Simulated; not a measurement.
# SbCl6Rb2, a composed functional: a self-consistent calculation at fixed positions

Program: an electronic-structure code (development build), plane waves with its own PAW datasets. The cell is strained, with displaced atoms. It was generated, and needn't be a real material.

## Input

Lengths are in Å, energies in eV and positions fractional. Keys for the starting density, mixing and convergence are left out.

```yaml
crystal:
  lattice:
    - [-0.021831, 4.937106, 5.19774]
    - [5.513973, -0.047489, 5.223399]
    - [5.416466, 4.865257, 0.050018]
  atoms:
    - { symbol: Sb, position: [0.974821, 0.004524, 0.994284] }
    - { symbol: Cl, position: [0.778153, 0.261683, 0.204431] }
    - { symbol: Cl, position: [0.247458, 0.796456, 0.221986] }
    - { symbol: Cl, position: [0.221669, 0.786926, 0.769239] }
    - { symbol: Cl, position: [0.788813, 0.23716, 0.752316] }
    - { symbol: Cl, position: [0.238437, 0.285224, 0.738702] }
    - { symbol: Cl, position: [0.772412, 0.763059, 0.255219] }
    - { symbol: Rb, position: [0.196238, 0.252726, 0.288658] }
    - { symbol: Rb, position: [0.767353, 0.752781, 0.740637] }
kpoints:
  mp_grid: { grid: [2, 2, 2], shift: [0, 0, 0] }
magnetization:
  spin_polarized: false
scf:
  occupations: { method: methfessel_paxton, width: 0.0169 }
hamiltonian:
  pseudopotentials: { kind: paw }
  xc:
    exchange: pbe
    correlation: pbe
    exx: { coeff: 0.485, omega: 0.271 }
basis:
  ecutwfc: 420
```

## Result

The hybrid ran on the mesh above. Its free energy and density were then corrected to a 3×3×3 mesh, by adding the change that a PBE run showed between the two meshes.

- Free energy: -19532.1654 eV per cell, -2170.2406 eV per atom (its zero depends on the PAW datasets)
- Valence electrons: 75
- k-points at the start of the run: 8
- Spin: not polarised

Electrons near each atom are the smooth valence density's integral over a sphere (radii in Å: Sb 1.40, Cl 1.28, Rb 1.40). The spheres may overlap, only waves up to 11 Å⁻¹ are summed, and the values aren't ionic charges.

| Atom | Electrons |
|---|---|
| Sb 1 | 13.27 |
| Cl 2 | 6.24 |
| Cl 3 | 6.24 |
| Cl 4 | 6.27 |
| Cl 5 | 6.44 |
| Cl 6 | 6.20 |
| Cl 7 | 6.30 |
| Rb 8 | 7.44 |
| Rb 9 | 7.44 |

Long-wave Fourier components of the smooth valence density, as its integral over the cell times exp(-iG·r), in electrons:

| h k l | d, Å | Re | Im |
|---|---|---|---|
| 0 1 0 | 6.044 | 14.8 | -0.73 |
| 1 0 0 | 6.011 | 20.4 | 1.80 |
| 1 1 1 | 5.973 | 14.0 | 1.31 |
| 0 0 1 | 5.900 | 13.3 | 0.91 |
| 0 1 1 | 5.475 | 10.8 | 0.50 |
| 1 1 0 | 5.185 | 9.98 | -1.77 |
| 1 0 1 | 4.924 | 9.90 | 3.10 |
| 1 2 1 | 3.792 | 11.9 | 4.01 |
| 1 0 -1 | 3.738 | 11.0 | 2.70 |
| 1 -1 0 | 3.704 | 11.7 | 3.00 |
| 1 1 2 | 3.620 | 11.4 | 0.23 |
| 2 1 1 | 3.580 | 11.0 | 7.59 |
| 0 1 -1 | 3.562 | 11.4 | 1.14 |
| 0 2 1 | 3.284 | 9.46 | 0.17 |

This state isn't known to be the ground state.
